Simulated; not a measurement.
# MnLa, a composed functional: a self-consistent calculation at fixed positions

Program: an electronic-structure code (development build), plane waves with its own PAW datasets. The cell is a known structure type with other elements put in, then strained and with its atoms displaced. It was generated, and needn't be a real material.

## Input

Lengths are in Å, energies in eV and positions fractional. Keys for the starting density, mixing and convergence are left out.

```yaml
crystal:
  lattice:
    - [3.932669, 0.014131, 0.028155]
    - [0.014131, 3.84685, -0.014297]
    - [0.028155, -0.014297, 3.91019]
  atoms:
    - { symbol: Mn, position: [0.993952, 0.020621, 0.045773] }
    - { symbol: La, position: [0.423573, 0.483247, 0.501766] }
kpoints:
  mp_grid: { grid: [5, 5, 5], shift: [0.0, 0.0, 0.0] }
magnetization:
  spin_polarized: false
scf:
  occupations: { method: cold, width: 0.169 }
  lower_state_search: "off"
hamiltonian:
  pseudopotentials: { kind: paw }
  xc: { exchange: { slater: 0.44, rpbe: 0.56 }, correlation: pbe }
basis:
  ecutwfc: 420
```

## Result

- Free energy: -10012.0709 eV per cell, -5006.0354 eV per atom (its zero depends on the PAW datasets)
- Energy extrapolated to zero smearing: -10012.0673 eV per cell
- Valence electrons: 26
- k-points at the start of the run: 63
- Spin: not polarised

Electrons near each atom are the smooth valence density's integral over a sphere (radii in Å: Mn 1.40, La 1.40). The spheres may overlap, only waves up to 11 Å⁻¹ are summed, and the values aren't ionic charges.

| Atom | Electrons |
|---|---|
| Mn 1 | 14.00 |
| La 2 | 8.18 |

Long-wave Fourier components of the smooth valence density, as its integral over the cell times exp(-iG·r), in electrons:

| h k l | d, Å | Re | Im |
|---|---|---|---|
| 1 0 0 | 3.932 | 6.79 | -2.28 |
| 0 0 1 | 3.910 | 5.65 | -3.34 |
| 0 1 0 | 3.847 | 6.10 | -2.15 |
| 1 0 1 | 2.793 | 12.6 | -0.90 |
| 1 1 0 | 2.760 | 12.6 | 0.95 |
| 1 0 -1 | 2.753 | 12.2 | 4.72 |
| 0 1 -1 | 2.752 | 13.0 | 1.93 |
| 1 -1 0 | 2.740 | 12.7 | 2.84 |
| 0 1 1 | 2.732 | 12.2 | -3.64 |
| 1 -1 1 | 2.260 | 6.27 | -1.78 |
| 1 1 1 | 2.260 | 5.91 | -4.28 |
| 1 1 -1 | 2.250 | 6.40 | 0.42 |
| 1 -1 -1 | 2.228 | 5.49 | 2.85 |
| 2 0 0 | 1.966 | 8.10 | 1.63 |

This state isn't known to be the ground state.
